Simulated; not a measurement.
# TiO3Ca2, HSE06: a self-consistent calculation at fixed positions

Program: an electronic-structure code (development build), plane waves with its own PAW datasets. The cell is a known structure type with other elements put in, at an estimated volume. It was generated, and needn't be a real material.

## Input

Lengths are in Å, energies in eV and positions fractional. Keys for the starting density, mixing and convergence are left out.

```yaml
crystal:
  lattice:
    - [2.488646, 2.346707, 0.0]
    - [2.488646, -2.346707, 0.0]
    - [1.580915, 0.0, -11.052774]
  atoms:
    - { symbol: Ti, position: [0.702, 0.702, 0.495], spin: 1.0 }
    - { symbol: O, position: [0.183, 0.183, 0.503] }
    - { symbol: O, position: [0.837, 0.837, 0.323] }
    - { symbol: Ca, position: [0.312, 0.312, 0.273] }
    - { symbol: Ca, position: [0.182, 0.182, 0.719] }
    - { symbol: O, position: [0.718, 0.718, 0.662] }
kpoints:
  mp_grid: { grid: [5, 5, 2], shift: [0, 0, 0] }
magnetization:
  spin_polarized: true
scf:
  occupations: { method: fermi_dirac }
hamiltonian:
  pseudopotentials: { kind: paw }
  xc: hse06
basis:
  ecutwfc: 420
```

## Result

- Free energy: -7843.1944 eV per cell, -1307.1991 eV per atom (its zero depends on the PAW datasets)
- Energy extrapolated to zero smearing: -7843.1710 eV per cell
- Valence electrons: 50
- k-points at the start of the run: 18
- Spin: collinear
- Total spin moment of the cell: about 1.1 μB

Electrons near each atom are the smooth valence density's integral over a sphere (radii in Å: Ti 1.40, O 0.95, Ca 1.40). The spheres may overlap, only waves up to 11 Å⁻¹ are summed, and the values aren't ionic charges. The spin moments are the program's own, from other spheres that don't overlap.

| Atom | Electrons | Spin moment, μB |
|---|---|---|
| Ti 1 | 11.16 | 0.68 |
| O 2 | 5.63 | 0.02 |
| O 3 | 5.73 | -0.01 |
| Ca 4 | 8.43 | 0.00 |
| Ca 5 | 8.42 | 0.00 |
| O 6 | 5.74 | -0.02 |

Long-wave Fourier components of the smooth valence density, as its integral over the cell times exp(-iG·r), in electrons:

| h k l | d, Å | Re | Im |
|---|---|---|---|
| 0 0 1 | 11.053 | -26.2 | -0.59 |
| 0 0 2 | 5.526 | -5.19 | -0.90 |
| 0 0 3 | 3.684 | 3.42 | 1.48 |
| 0 1 0 | 3.398 | 1.51 | 0.82 |
| 1 0 0 | 3.398 | 1.51 | 0.82 |
| 0 1 1 | 3.341 | -0.64 | -3.69 |
| 1 0 1 | 3.341 | -0.64 | -3.69 |
| 0 1 -1 | 3.163 | -0.33 | -6.81 |
| 1 0 -1 | 3.163 | -0.33 | -6.81 |
| 0 1 2 | 3.030 | -1.56 | 9.02 |
| 1 0 2 | 3.030 | -1.56 | 9.02 |
| 0 1 -2 | 2.776 | -1.21 | 6.48 |
| 1 0 -2 | 2.776 | -1.21 | 6.48 |
| 0 0 4 | 2.763 | 15.5 | 0.64 |

This state isn't known to be the ground state. A hybrid can settle in a wrong state on a partly filled d or f shell, so these values are doubtful.
